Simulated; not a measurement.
# Si2Hg2Y3Pb4, r2SCAN: a self-consistent calculation at fixed positions

Program: an electronic-structure code (development build), plane waves with its own PAW datasets. The cell is a stack of two films. It was generated, and needn't be a real material.

## Input

Lengths are in Å, energies in eV and positions fractional. Keys for the starting density, mixing and convergence are left out.

```yaml
crystal:
  lattice:
    - [4.502187, 0.115223, -0.003321]
    - [0.116522, 4.461257, 0.129038]
    - [-0.010691, 0.410755, 14.251174]
  atoms:
    - { symbol: Si, position: [0.780153, 0.536481, 0.244022] }
    - { symbol: Si, position: [0.716044, 0.516747, 0.039241] }
    - { symbol: Hg, position: [0.234813, 0.566226, 0.306726] }
    - { symbol: Hg, position: [0.801417, 0.045477, 0.319988] }
    - { symbol: "Y", position: [0.305446, 0.020522, 0.140246] }
    - { symbol: Pb, position: [0.115881, 0.404614, 0.689606] }
    - { symbol: Pb, position: [0.500239, 0.429249, 0.53196] }
    - { symbol: "Y", position: [0.959812, 0.93133, 0.488469] }
    - { symbol: "Y", position: [0.556151, 0.890513, 0.71349] }
    - { symbol: Pb, position: [0.049182, 0.929148, 0.916173] }
    - { symbol: Pb, position: [0.505831, 0.43165, 0.88772] }
kpoints:
  mp_grid: { grid: [4, 4, 2], shift: [0.0, 0.5, 0.0] }
magnetization:
  spin_polarized: false
scf:
  occupations: { method: cold, width: 0.1097 }
  lower_state_search: "off"
hamiltonian:
  pseudopotentials: { kind: paw }
  xc: r2scan
basis:
  ecutwfc: 500
```

## Result

- Free energy: -88195.2119 eV per cell, -8017.7465 eV per atom (its zero depends on the PAW datasets)
- Energy extrapolated to zero smearing: -88195.2114 eV per cell
- Valence electrons: 137
- k-points at the start of the run: 16
- Spin: not polarised

Electrons near each atom are the smooth valence density's integral over a sphere (radii in Å: Si 1.40, Hg 1.40, Y 1.40, Pb 1.40). The spheres may overlap, only waves up to 11 Å⁻¹ are summed, and the values aren't ionic charges.

| Atom | Electrons |
|---|---|
| Si 1 | 3.68 |
| Si 2 | 3.17 |
| Hg 3 | 18.88 |
| Hg 4 | 18.99 |
| Y 5 | 8.67 |
| Pb 6 | 12.23 |
| Pb 7 | 12.24 |
| Y 8 | 8.94 |
| Y 9 | 8.84 |
| Pb 10 | 12.06 |
| Pb 11 | 12.24 |

Long-wave Fourier components of the smooth valence density, as its integral over the cell times exp(-iG·r), in electrons:

| h k l | d, Å | Re | Im |
|---|---|---|---|
| 0 0 1 | 14.233 | -13.8 | -8.41 |
| 0 0 2 | 7.117 | -16.2 | 21.8 |
| 0 0 3 | 4.744 | 17.6 | 22.5 |
| 1 0 0 | 4.498 | 1.05 | -8.31 |
| 0 1 0 | 4.451 | -1.83 | -0.47 |
| 0 1 1 | 4.320 | 10.2 | -6.82 |
| 1 0 -1 | 4.293 | -3.83 | 2.78 |
| 1 0 1 | 4.284 | -0.84 | -13.4 |
| 0 1 -1 | 4.180 | 1.73 | 11.0 |
| 0 1 2 | 3.876 | -2.63 | 1.44 |
| 1 0 -2 | 3.808 | 4.38 | -1.95 |
| 1 0 2 | 3.796 | -10.8 | 13.9 |
| 0 1 -2 | 3.679 | 6.70 | -4.33 |
| 0 0 4 | 3.558 | -0.33 | -7.24 |

This state isn't known to be the ground state.
